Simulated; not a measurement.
# Ag2In2Se4, PBE: a self-consistent calculation at fixed positions

Program: an electronic-structure code (development build), plane waves with its own PAW datasets. The cell is a known structure type with other elements put in, then strained and with its atoms displaced. It was generated, and needn't be a real material.

## Input

Lengths are in Å, energies in eV and positions fractional. Keys for the starting density, mixing and convergence are left out.

```yaml
crystal:
  lattice:
    - [-0.056813, 6.359628, -0.051636]
    - [6.434822, -0.056813, -0.127365]
    - [3.305004, 3.198436, -5.736519]
  atoms:
    - { symbol: Ag, position: [0.013143, 0.045803, 0.910192] }
    - { symbol: Ag, position: [0.7302, 0.248603, 0.499186] }
    - { symbol: In, position: [0.512049, 0.485425, 0.931225] }
    - { symbol: In, position: [0.27634, 0.786288, 0.444887] }
    - { symbol: Se, position: [0.297443, 0.345784, 0.838059] }
    - { symbol: Se, position: [0.570192, 0.117384, 0.268851] }
    - { symbol: Se, position: [0.876509, 0.878257, 0.746346] }
    - { symbol: Se, position: [0.143199, 0.575176, 0.281713] }
kpoints:
  mp_grid: { grid: [4, 4, 3], shift: [0.5, 0.0, 0.5] }
magnetization:
  spin_polarized: false
scf:
  occupations: { method: fermi_dirac }
  lower_state_search: "off"
hamiltonian:
  pseudopotentials: { kind: paw }
  xc: pbe
basis:
  ecutwfc: 420
```

## Result

- Free energy: -48252.4768 eV per cell, -6031.5596 eV per atom (its zero depends on the PAW datasets)
- Energy extrapolated to zero smearing: -48252.4749 eV per cell
- Valence electrons: 128
- k-points at the start of the run: 24
- Spin: not polarised

Electrons near each atom are the smooth valence density's integral over a sphere (radii in Å: Ag 1.40, In 1.40, Se 1.40). The spheres may overlap, only waves up to 11 Å⁻¹ are summed, and the values aren't ionic charges.

| Atom | Electrons |
|---|---|
| Ag 1 | 18.16 |
| Ag 2 | 17.95 |
| In 3 | 11.70 |
| In 4 | 11.62 |
| Se 5 | 15.48 |
| Se 6 | 15.23 |
| Se 7 | 15.08 |
| Se 8 | 14.98 |

Long-wave Fourier components of the smooth valence density, as the integral over the cell of the density times exp(-iG·r), in electrons:

| h k l | d, Å | Re | Im |
|---|---|---|---|
| 0 1 1 | 5.687 | 1.62 | 4.16 |
| 0 0 1 | 5.643 | -0.33 | 7.86 |
| 1 0 1 | 5.580 | -0.97 | 2.74 |
| 1 0 0 | 5.500 | 4.10 | -3.26 |
| 0 1 0 | 5.492 | 7.92 | -16.8 |
| 1 -1 0 | 4.563 | 0.78 | 4.90 |
| 1 1 1 | 4.480 | -1.49 | 7.65 |
| 1 1 2 | 3.580 | 32.4 | -26.0 |
| 1 -1 -1 | 3.577 | 53.6 | -53.4 |
| 1 -1 1 | 3.520 | 47.2 | 62.0 |
| 1 1 0 | 3.442 | 28.7 | 37.5 |
| 0 1 2 | 3.306 | 5.37 | -12.1 |
| 1 0 2 | 3.262 | 12.7 | 9.53 |
| 0 2 1 | 3.215 | -3.48 | 1.72 |

This state isn't known to be the ground state.
